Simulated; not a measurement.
# Hf2Cd, PBE: a self-consistent calculation at fixed positions

Program: an electronic-structure code (development build), plane waves with its own PAW datasets. The cell is a known structure type with other elements put in, then strained and with its atoms displaced. It was generated, and needn't be a real material.

## Input

Lengths are in Å, energies in eV and positions fractional. Keys for the starting density, mixing and convergence are left out.

```yaml
crystal:
  lattice:
    - [-0.000448, 3.36875, -0.000248]
    - [3.36699, -0.000448, -0.000298]
    - [1.683806, 1.684597, -6.052218]
  atoms:
    - { symbol: Hf, position: [0.35534, 0.330391, 0.327542] }
    - { symbol: Hf, position: [0.672154, 0.660079, 0.681188] }
    - { symbol: Cd, position: [0.986843, 0.979173, 1.7e-05] }
kpoints:
  mp_grid: { grid: [6, 6, 3], shift: [0.0, 0.0, 0.0] }
magnetization:
  spin_polarized: false
scf:
  occupations: { method: tetrahedron }
  lower_state_search: "off"
hamiltonian:
  pseudopotentials: { kind: paw }
  xc: pbe
basis:
  ecutwfc: 420
```

## Result

- Free energy: -39697.2469 eV per cell, -13232.4156 eV per atom (its zero depends on the PAW datasets)
- Valence electrons: 72
- k-points at the start of the run: 56
- Spin: not polarised

Electrons near each atom are the smooth valence density's integral over a sphere (radii in Å: Hf 1.40, Cd 1.40). The spheres may overlap, only waves up to 11 Å⁻¹ are summed, and the values aren't ionic charges.

| Atom | Electrons |
|---|---|
| Hf 1 | 23.80 |
| Hf 2 | 23.82 |
| Cd 3 | 18.92 |

Long-wave Fourier components of the smooth valence density, as its integral over the cell times exp(-iG·r), in electrons:

| h k l | d, Å | Re | Im |
|---|---|---|---|
| 0 0 1 | 6.052 | -2.67 | 0.56 |
| 1 0 1 | 3.245 | -4.30 | 3.28 |
| 1 0 0 | 3.245 | -5.58 | 2.89 |
| 0 1 1 | 3.244 | -5.74 | 1.80 |
| 0 1 0 | 3.244 | -4.46 | 1.30 |
| 0 0 2 | 3.026 | -7.41 | 1.15 |
| 1 0 2 | 2.586 | 42.6 | -3.37 |
| 1 0 -1 | 2.586 | 42.7 | -0.82 |
| 0 1 2 | 2.585 | 42.7 | 0.80 |
| 0 1 -1 | 2.585 | 42.8 | 3.34 |
| 1 -1 0 | 2.382 | 39.8 | -3.89 |
| 1 1 1 | 2.381 | 39.7 | -0.06 |
| 1 -1 -1 | 2.216 | -0.61 | 0.48 |
| 1 -1 1 | 2.216 | -2.48 | 1.35 |

This state isn't known to be the ground state.
